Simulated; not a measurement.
# Cl8Sn3Al, LDA: a self-consistent calculation at fixed positions

Program: an electronic-structure code (development build), plane waves with its own PAW datasets. The cell is a crystal's, with a point defect. It was generated, and needn't be a real material.

## Input

Lengths are in Å, energies in eV and positions fractional. Keys for the starting density, mixing and convergence are left out.

```yaml
crystal:
  lattice:
    - [6.765256, -0.112964, -0.01436]
    - [-0.080491, 4.607865, 0.005332]
    - [-0.023759, 0.012383, 10.263601]
  atoms:
    - { symbol: Cl, position: [0.385657, 0.292365, 0.515415] }
    - { symbol: Cl, position: [0.070273, 0.760796, 0.043231] }
    - { symbol: Cl, position: [0.906375, 0.256376, 0.995802] }
    - { symbol: Cl, position: [0.598697, 0.75171, 0.497047] }
    - { symbol: Cl, position: [0.373881, 0.227579, 0.875891] }
    - { symbol: Cl, position: [0.101897, 0.716726, 0.363335] }
    - { symbol: Cl, position: [0.874114, 0.233896, 0.613872] }
    - { symbol: Cl, position: [0.609728, 0.728382, 0.147725] }
    - { symbol: Sn, position: [0.236275, 0.312355, 0.082461] }
    - { symbol: Al, position: [0.304523, 0.766929, 0.595823] }
    - { symbol: Sn, position: [0.705591, 0.264327, 0.429844] }
    - { symbol: Sn, position: [0.788348, 0.741865, 0.911919] }
kpoints:
  mp_grid: { grid: [3, 4, 2], shift: [0.5, 0.0, 0.0] }
magnetization:
  spin_polarized: false
scf:
  occupations: { method: fermi_dirac }
  lower_state_search: "off"
hamiltonian:
  pseudopotentials: { kind: paw }
  xc: lda
basis:
  ecutwfc: 420
```

## Result

- Free energy: -26509.7484 eV per cell, -2209.1457 eV per atom (its zero depends on the PAW datasets)
- Energy extrapolated to zero smearing: -26509.6923 eV per cell
- Valence electrons: 101
- k-points at the start of the run: 14
- Spin: not polarised

Electrons near each atom are the smooth valence density's integral over a sphere (radii in Å: Cl 1.28, Sn 1.40, Al 1.40). The spheres may overlap, only waves up to 11 Å⁻¹ are summed, and the values aren't ionic charges.

| Atom | Electrons |
|---|---|
| Cl 1 | 6.36 |
| Cl 2 | 6.44 |
| Cl 3 | 6.39 |
| Cl 4 | 6.41 |
| Cl 5 | 6.21 |
| Cl 6 | 6.09 |
| Cl 7 | 6.30 |
| Cl 8 | 6.12 |
| Sn 9 | 12.32 |
| Al 10 | 1.87 |
| Sn 11 | 12.48 |
| Sn 12 | 12.19 |

Long-wave Fourier components of the smooth valence density, as its integral over the cell times exp(-iG·r), in electrons:

| h k l | d, Å | Re | Im |
|---|---|---|---|
| 0 0 1 | 10.264 | 7.75 | -6.31 |
| 1 0 0 | 6.762 | 1.15 | 10.0 |
| 1 0 -1 | 5.658 | 19.2 | -9.69 |
| 1 0 1 | 5.635 | 7.69 | -9.20 |
| 0 0 2 | 5.132 | 37.6 | 4.39 |
| 0 1 0 | 4.606 | -7.10 | -8.43 |
| 0 1 1 | 4.206 | -0.05 | 12.3 |
| 0 1 -1 | 4.199 | -2.60 | 4.29 |
| 1 0 -2 | 4.096 | 15.6 | 6.67 |
| 1 0 2 | 4.079 | -13.8 | 4.44 |
| 1 -1 0 | 3.869 | 9.77 | -1.01 |
| 1 1 0 | 3.748 | -8.96 | 6.67 |
| 1 -1 -1 | 3.625 | 19.7 | -3.09 |
| 1 -1 1 | 3.615 | 22.7 | 5.94 |

This state isn't known to be the ground state.
